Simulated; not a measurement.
# Mg2Te2, a composed functional: a self-consistent calculation at fixed positions

Program: an electronic-structure code (development build), plane waves with its own PAW datasets. The cell is a crystal's, with a point defect. It was generated, and needn't be a real material.

## Input

Lengths are in Å, energies in eV and positions fractional. Keys for the starting density, mixing and convergence are left out.

```yaml
crystal:
  lattice:
    - [4.618714, 0.011266, 0.028037]
    - [-2.299601, 4.012593, -0.039812]
    - [0.045669, -0.048513, 7.430896]
  atoms:
    - { symbol: Mg, position: [0.315991, 0.663239, 0.975045] }
    - { symbol: Te, position: [0.659203, 0.308913, 0.510292] }
    - { symbol: Te, position: [0.309134, 0.659081, 0.365516] }
    - { symbol: Mg, position: [0.653305, 0.319175, 0.877376] }
kpoints:
  mp_grid: { grid: [5, 5, 3], shift: [0.5, 0.0, 0.0] }
magnetization:
  spin_polarized: false
scf:
  occupations: { method: fermi_dirac }
  lower_state_search: "off"
hamiltonian:
  pseudopotentials: { kind: paw }
  xc: { exchange: r2scan, correlation: pbe }
basis:
  ecutwfc: 500
```

## Result

- Free energy: -17839.1410 eV per cell, -4459.7852 eV per atom (its zero depends on the PAW datasets)
- Energy extrapolated to zero smearing: -17839.1002 eV per cell
- Valence electrons: 52
- k-points at the start of the run: 38
- Spin: not polarised

Electrons near each atom are the smooth valence density's integral over a sphere (radii in Å: Mg 1.40, Te 1.40). The spheres may overlap, only waves up to 11 Å⁻¹ are summed, and the values aren't ionic charges.

| Atom | Electrons |
|---|---|
| Mg 1 | 8.86 |
| Te 2 | 14.11 |
| Te 3 | 14.07 |
| Mg 4 | 8.92 |

Long-wave Fourier components of the smooth valence density, as its integral over the cell times exp(-iG·r), in electrons:

| h k l | d, Å | Re | Im |
|---|---|---|---|
| 0 0 1 | 7.430 | -8.20 | -1.98 |
| 0 1 0 | 4.018 | -17.8 | -1.47 |
| 1 0 0 | 4.013 | -18.1 | -1.77 |
| 1 -1 0 | 3.996 | -22.0 | -0.35 |
| 0 0 2 | 3.715 | 17.1 | 19.6 |
| 0 1 -1 | 3.554 | -9.57 | 4.18 |
| 1 -1 1 | 3.544 | 13.9 | 5.19 |
| 1 0 1 | 3.537 | -9.00 | -5.67 |
| 1 0 -1 | 3.525 | 13.4 | -3.77 |
| 0 1 1 | 3.515 | 12.6 | 6.63 |
| 1 -1 -1 | 3.494 | -7.04 | 3.29 |
| 0 1 -2 | 2.746 | -2.09 | 4.67 |
| 1 -1 2 | 2.744 | -11.8 | -11.5 |
| 1 0 2 | 2.732 | -1.71 | -4.82 |

This state isn't known to be the ground state.
